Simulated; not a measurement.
# CF6Mg, a composed functional: a self-consistent calculation at fixed positions

Program: an electronic-structure code (development build), plane waves with its own PAW datasets. The cell is disordered. It was generated, and needn't be a real material.

## Input

Lengths are in Å, energies in eV and positions fractional. Keys for the starting density, mixing and convergence are left out.

```yaml
crystal:
  lattice:
    - [4.643413, 0.262769, -0.02258]
    - [0.38391, 5.663148, -0.81345]
    - [-0.850384, -0.449281, 3.906105]
  atoms:
    - { symbol: C, position: [0.568772, 0.02629, 0.086196] }
    - { symbol: F, position: [0.92435, 0.61065, 0.859574] }
    - { symbol: F, position: [0.318911, 0.875665, 0.397283] }
    - { symbol: F, position: [0.795348, 0.999046, 0.623003] }
    - { symbol: F, position: [0.199107, 0.824889, 0.819765] }
    - { symbol: F, position: [0.659926, 0.67695, 0.21444] }
    - { symbol: F, position: [0.503419, 0.541331, 0.69064] }
    - { symbol: Mg, position: [0.054915, 0.298564, 0.272469] }
kpoints:
  mp_grid: { grid: [4, 3, 5], shift: [0.0, 0.0, 0.5] }
magnetization:
  spin_polarized: false
scf:
  occupations: { method: gaussian, width: 0.2729 }
  lower_state_search: "off"
hamiltonian:
  pseudopotentials: { kind: paw }
  xc:
    exchange: { pbe: { weight: 1.0, kappa: 1.275, mu: 0.225 } }
    correlation: { pbe: { weight: 1.0, beta: 0.0703 } }
basis:
  ecutwfc: 420
```

## Result

- Free energy: -7020.7277 eV per cell, -877.5910 eV per atom (its zero depends on the PAW datasets)
- Energy extrapolated to zero smearing: -7020.5867 eV per cell
- Valence electrons: 56
- k-points at the start of the run: 31
- Spin: not polarised

Electrons near each atom are the smooth valence density's integral over a sphere (radii in Å: C 1.06, F 0.96, Mg 1.40). The spheres may overlap, only waves up to 11 Å⁻¹ are summed, and the values aren't ionic charges.

| Atom | Electrons |
|---|---|
| C 1 | 2.80 |
| F 2 | 6.50 |
| F 3 | 6.49 |
| F 4 | 6.52 |
| F 5 | 6.44 |
| F 6 | 6.47 |
| F 7 | 6.51 |
| Mg 8 | 8.29 |

Long-wave Fourier components of the smooth valence density, as its integral over the cell times exp(-iG·r), in electrons:

| h k l | d, Å | Re | Im |
|---|---|---|---|
| 0 1 0 | 5.520 | 0.49 | 13.6 |
| 1 0 0 | 4.524 | 1.88 | 1.24 |
| 0 0 1 | 3.805 | -2.63 | 1.60 |
| 1 1 0 | 3.624 | -0.08 | -10.5 |
| 0 1 -1 | 3.563 | 3.11 | 3.78 |
| 1 -1 0 | 3.386 | -0.58 | 3.88 |
| 1 0 -1 | 3.246 | 5.02 | 1.70 |
| 1 1 -1 | 3.177 | 8.01 | -11.5 |
| 0 1 1 | 2.829 | -12.8 | 1.34 |
| 0 2 0 | 2.760 | 0.81 | 0.76 |
| 1 0 1 | 2.664 | 1.74 | 1.03 |
| 0 2 -1 | 2.547 | -9.19 | -19.2 |
| 1 -1 1 | 2.530 | 6.14 | -7.73 |
| 1 -1 -1 | 2.529 | -10.3 | -6.52 |

This state isn't known to be the ground state.
